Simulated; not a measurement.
# Si4Ta4Ir4, PBE: a self-consistent calculation at fixed positions

Program: an electronic-structure code (development build), plane waves with its own PAW datasets. The cell is strained, with displaced atoms. It was generated, and needn't be a real material.

## Input

Lengths are in Å, energies in eV and positions fractional. Keys for the starting density, mixing and convergence are left out.

```yaml
crystal:
  lattice:
    - [6.127005, 0.264599, -0.081397]
    - [0.157028, 3.756739, 0.012569]
    - [-0.092708, 0.024122, 7.134937]
  atoms:
    - { symbol: Si, position: [0.7066, 0.274094, 0.378751] }
    - { symbol: Si, position: [0.789942, 0.744905, 0.871216] }
    - { symbol: Si, position: [0.237905, 0.241037, 0.117463] }
    - { symbol: Si, position: [0.250373, 0.778393, 0.600655] }
    - { symbol: Ta, position: [0.945318, 0.206918, 0.673822] }
    - { symbol: Ta, position: [0.510703, 0.798426, 0.165495] }
    - { symbol: Ta, position: [0.464965, 0.229864, 0.859096] }
    - { symbol: Ta, position: [0.030868, 0.782611, 0.325228] }
    - { symbol: Ir, position: [0.381985, 0.247836, 0.439721] }
    - { symbol: Ir, position: [0.125391, 0.728605, 0.938571] }
    - { symbol: Ir, position: [0.852727, 0.270329, 0.067454] }
    - { symbol: Ir, position: [0.641519, 0.687406, 0.561243] }
kpoints:
  mp_grid: { grid: [3, 5, 3], shift: [0.0, 0.0, 0.5] }
magnetization:
  spin_polarized: false
scf:
  occupations: { method: fermi_dirac }
  lower_state_search: "off"
hamiltonian:
  pseudopotentials: { kind: paw }
  xc: pbe
basis:
  ecutwfc: 420
```

## Result

- Free energy: -90016.2092 eV per cell, -7501.3508 eV per atom (its zero depends on the PAW datasets)
- Energy extrapolated to zero smearing: -90016.1466 eV per cell
- Valence electrons: 136
- k-points at the start of the run: 23
- Spin: not polarised

Electrons near each atom are the smooth valence density's integral over a sphere (radii in Å: Si 1.40, Ta 1.40, Ir 1.40). The spheres may overlap, only waves up to 11 Å⁻¹ are summed, and the values aren't ionic charges.

| Atom | Electrons |
|---|---|
| Si 1 | 5.48 |
| Si 2 | 5.06 |
| Si 3 | 4.90 |
| Si 4 | 4.49 |
| Ta 5 | 11.55 |
| Ta 6 | 11.62 |
| Ta 7 | 11.46 |
| Ta 8 | 11.44 |
| Ir 9 | 16.86 |
| Ir 10 | 16.79 |
| Ir 11 | 16.65 |
| Ir 12 | 16.82 |

Long-wave Fourier components of the smooth valence density, as the integral over the cell of the density times exp(-iG·r), in electrons:

| h k l | d, Å | Re | Im |
|---|---|---|---|
| 0 0 1 | 7.133 | 1.94 | -1.65 |
| 1 0 0 | 6.109 | -1.32 | 2.59 |
| 1 0 -1 | 4.702 | 17.0 | -4.05 |
| 1 0 1 | 4.580 | 13.1 | 0.29 |
| 0 1 0 | 3.746 | 0.03 | -1.14 |
| 0 0 2 | 3.566 | 18.9 | 0.19 |
| 0 1 1 | 3.328 | 5.39 | -2.50 |
| 1 1 0 | 3.322 | 3.74 | 0.27 |
| 0 1 -1 | 3.305 | -2.89 | 1.91 |
| 1 0 -2 | 3.116 | -25.6 | 0.72 |
| 1 -1 0 | 3.079 | -1.75 | -7.23 |
| 2 0 0 | 3.054 | 15.7 | 3.29 |
| 1 0 2 | 3.045 | 17.5 | -0.83 |
| 1 1 -1 | 3.019 | 13.7 | 1.66 |

This state isn't known to be the ground state.
